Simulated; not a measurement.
# PtCoF6, r2SCAN +U: a self-consistent calculation at fixed positions

Program: an electronic-structure code (development build), plane waves with its own PAW datasets. The cell is strained, with displaced atoms. It was generated, and needn't be a real material.

## Input

Lengths are in Å, energies in eV and positions fractional. Keys for the starting density, mixing and convergence are left out.

```yaml
crystal:
  lattice:
    - [4.922008, 0.133455, 0.061304]
    - [-2.345429, 4.068387, 0.093155]
    - [-0.02061, -2.625122, 4.725873]
  atoms:
    - { symbol: Pt, position: [0.996077, 0.993671, 0.995715] }
    - { symbol: Co, position: [0.507543, 0.001926, 0.500605], spin: 3.0 }
    - { symbol: F, position: [0.235145, 0.867718, 0.748053] }
    - { symbol: F, position: [0.875586, 0.105216, 0.750651] }
    - { symbol: F, position: [0.652442, 0.528085, 0.751257] }
    - { symbol: F, position: [0.772728, 0.124888, 0.249631] }
    - { symbol: F, position: [0.125914, 0.878068, 0.247971] }
    - { symbol: F, position: [0.365973, 0.480396, 0.247182] }
kpoints:
  mp_grid: { grid: [4, 5, 4], shift: [0.0, 0.5, 0.0] }
magnetization:
  spin_polarized: true
scf:
  occupations: { method: fermi_dirac }
hamiltonian:
  pseudopotentials: { kind: paw }
  xc: r2scan
  hubbard:
    projectors: all-electron-ortho-atomic
    sites: [{ species: Co, l: d, u_eff: 3.91 }]
basis:
  ecutwfc: 500
```

## Result

- Free energy: -22522.7267 eV per cell, -2815.3408 eV per atom (its zero depends on the PAW datasets)
- Energy extrapolated to zero smearing: -22522.7267 eV per cell
- Valence electrons: 77
- k-points at the start of the run: 42
- Spin: collinear
- Total spin moment of the cell: about 3.0 μB

Electrons near each atom are the smooth valence density's integral over a sphere (radii in Å: Pt 1.40, Co 1.39, F 0.96). The spheres may overlap, only waves up to 11 Å⁻¹ are summed, and the values aren't ionic charges. The spin moments are the program's own, from other spheres that don't overlap.

| Atom | Electrons | Spin moment, μB |
|---|---|---|
| Pt 1 | 18.22 | 0.03 |
| Co 2 | 16.56 | 2.61 |
| F 3 | 6.81 | 0.02 |
| F 4 | 6.88 | 0.02 |
| F 5 | 6.80 | 0.02 |
| F 6 | 6.83 | 0.02 |
| F 7 | 6.83 | 0.02 |
| F 8 | 6.75 | 0.02 |

Eigenvalues of the Hubbard occupation matrices (spin up; spin down):

- Co 2 3d: 0.98 0.99 1.00 1.00 1.00; 0.03 0.07 0.08 0.99 1.00

Long-wave Fourier components of the smooth valence density, as the integral over the cell of the density times exp(-iG·r), in electrons:

| h k l | d, Å | Re | Im |
|---|---|---|---|
| 0 0 1 | 4.801 | -0.21 | 0.40 |
| 1 0 0 | 4.201 | 1.79 | 1.33 |
| 1 -1 0 | 3.977 | 1.12 | 0.33 |
| 0 1 -1 | 3.908 | 1.53 | -0.03 |
| 0 1 0 | 3.670 | 31.0 | 1.32 |
| 1 0 -1 | 3.632 | 31.3 | -0.89 |
| 1 -1 1 | 3.565 | 30.8 | -0.36 |
| 1 0 1 | 2.837 | 16.7 | 0.17 |
| 1 -1 -1 | 2.726 | 16.8 | -0.72 |
| 0 1 -2 | 2.640 | 16.2 | -0.95 |
| 2 -1 0 | 2.458 | 6.08 | 0.08 |
| 1 1 -1 | 2.458 | 6.47 | 0.53 |
| 0 1 1 | 2.427 | -4.65 | 0.93 |
| 0 0 2 | 2.401 | -8.97 | 0.07 |

This state isn't known to be the ground state.
